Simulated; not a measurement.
# RhSn, r2SCAN: a self-consistent calculation at fixed positions

Program: an electronic-structure code (development build), plane waves with its own PAW datasets. The system is an isolated atom, molecule or cluster in a periodic box.

## Input

Lengths are in Å, energies in eV and positions fractional. Keys for the starting density, mixing and convergence are left out.

```yaml
crystal:
  lattice:
    - [13.654059, 0.0, 0.0]
    - [0.0, 11.894287, 0.0]
    - [0.0, 0.0, 10.803412]
  atoms:
    - { symbol: Rh, position: [0.051452, 0.613124, 0.684528] }
    - { symbol: Sn, position: [0.891544, 0.695047, 0.572734] }
kpoints:
  mp_grid: { grid: [1, 1, 1], shift: [0.0, 0.0, 0.0] }
magnetization:
  spin_polarized: false
scf:
  occupations: { method: fermi_dirac }
  lower_state_search: "off"
hamiltonian:
  pseudopotentials: { kind: paw }
  xc: r2scan
basis:
  ecutwfc: 500
```

## Result

- Free energy: -12447.3422 eV per cell, -6223.6711 eV per atom (its zero depends on the PAW datasets)
- Energy extrapolated to zero smearing: -12447.2295 eV per cell
- Valence electrons: 31
- k-points at the start of the run: 1
- Spin: not polarised

Electrons near each atom are the smooth valence density's integral over a sphere (radii in Å: Rh 1.40, Sn 1.40). The spheres may overlap, only waves up to 11 Å⁻¹ are summed, and the values aren't ionic charges.

| Atom | Electrons |
|---|---|
| Rh 1 | 15.86 |
| Sn 2 | 12.00 |

Long-wave Fourier components of the smooth valence density, as its integral over the cell times exp(-iG·r), in electrons:

| h k l | d, Å | Re | Im |
|---|---|---|---|
| 1 0 0 | 13.654 | 26.3 | 3.22 |
| 0 1 0 | 11.894 | -17.0 | 23.3 |
| 0 0 1 | 10.803 | -18.4 | 20.8 |
| 1 1 0 | 8.969 | -19.3 | 20.5 |
| 1 -1 0 | 8.969 | -10.7 | -18.4 |
| 1 0 1 | 8.472 | -14.0 | 13.2 |
| 1 0 -1 | 8.472 | -16.1 | -23.5 |
| 0 1 1 | 7.997 | -6.07 | -27.8 |
| 0 1 -1 | 7.997 | 23.5 | -1.97 |
| 1 1 1 | 6.901 | -2.34 | -23.0 |
| 1 1 -1 | 6.901 | 27.6 | 0.85 |
| 1 -1 1 | 6.901 | 12.8 | 1.33 |
| 1 -1 -1 | 6.901 | -8.46 | 24.1 |
| 2 0 0 | 6.827 | 15.0 | 2.67 |

This state isn't known to be the ground state.
